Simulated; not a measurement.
# Mg2Se2, PBE0: a self-consistent calculation at fixed positions

Program: an electronic-structure code (development build), plane waves with its own PAW datasets. The cell is a known structure type with other elements put in, at an estimated volume. It was generated, and needn't be a real material.

## Input

Lengths are in Å, energies in eV and positions fractional. Keys for the starting density, mixing and convergence are left out.

```yaml
crystal:
  lattice:
    - [2.048624, 3.548317, 0.0]
    - [-2.048624, 3.548317, 0.0]
    - [0.0, 0.0, 6.68102]
  atoms:
    - { symbol: Mg, position: [0.33333, 0.33334, 0.0] }
    - { symbol: Mg, position: [0.66666, 0.66667, 0.5] }
    - { symbol: Se, position: [0.33333, 0.33334, 0.37679] }
    - { symbol: Se, position: [0.66666, 0.66667, 0.87679] }
kpoints:
  mp_grid: { grid: [3, 3, 2], shift: [0, 0, 0] }
magnetization:
  spin_polarized: false
scf:
  occupations: { method: fermi_dirac }
hamiltonian:
  pseudopotentials: { kind: paw }
  xc: pbe0
basis:
  ecutwfc: 420
```

## Result

The hybrid ran on the mesh above. Its free energy and density were then corrected to a 5×5×3 mesh, by adding the change that a PBE run showed between the two meshes.

- Free energy: -14794.8813 eV per cell, -3698.7203 eV per atom (its zero depends on the PAW datasets)
- Valence electrons: 52
- k-points at the start of the run: 6
- Spin: not polarised

Electrons near each atom are the smooth valence density's integral over a sphere (radii in Å: Mg 1.40, Se 1.40). The spheres may overlap, only waves up to 11 Å⁻¹ are summed, and the values aren't ionic charges.

| Atom | Electrons |
|---|---|
| Mg 1 | 9.12 |
| Mg 2 | 9.12 |
| Se 3 | 15.24 |
| Se 4 | 15.24 |

Long-wave Fourier components of the smooth valence density, as its integral over the cell times exp(-iG·r), in electrons:

| h k l | d, Å | Re | Im |
|---|---|---|---|
| 0 1 0 | 3.548 | -19.7 | 0.00 |
| 1 0 0 | 3.548 | -19.7 | 0.00 |
| 1 1 0 | 3.548 | -19.7 | 0.00 |
| 0 0 2 | 3.341 | 15.3 | 23.5 |
| 0 1 1 | 3.134 | -13.7 | 1.50 |
| 0 1 -1 | 3.134 | 13.7 | 1.50 |
| 1 0 1 | 3.134 | -13.7 | 1.50 |
| 1 0 -1 | 3.134 | 13.7 | 1.50 |
| 1 1 1 | 3.134 | 13.7 | -1.50 |
| 1 1 -1 | 3.134 | -13.7 | -1.50 |
| 0 1 2 | 2.432 | -6.67 | -9.29 |
| 0 1 -2 | 2.432 | -6.67 | 9.29 |
| 1 0 2 | 2.432 | -6.67 | -9.29 |
| 1 0 -2 | 2.432 | -6.67 | 9.29 |

This state isn't known to be the ground state.
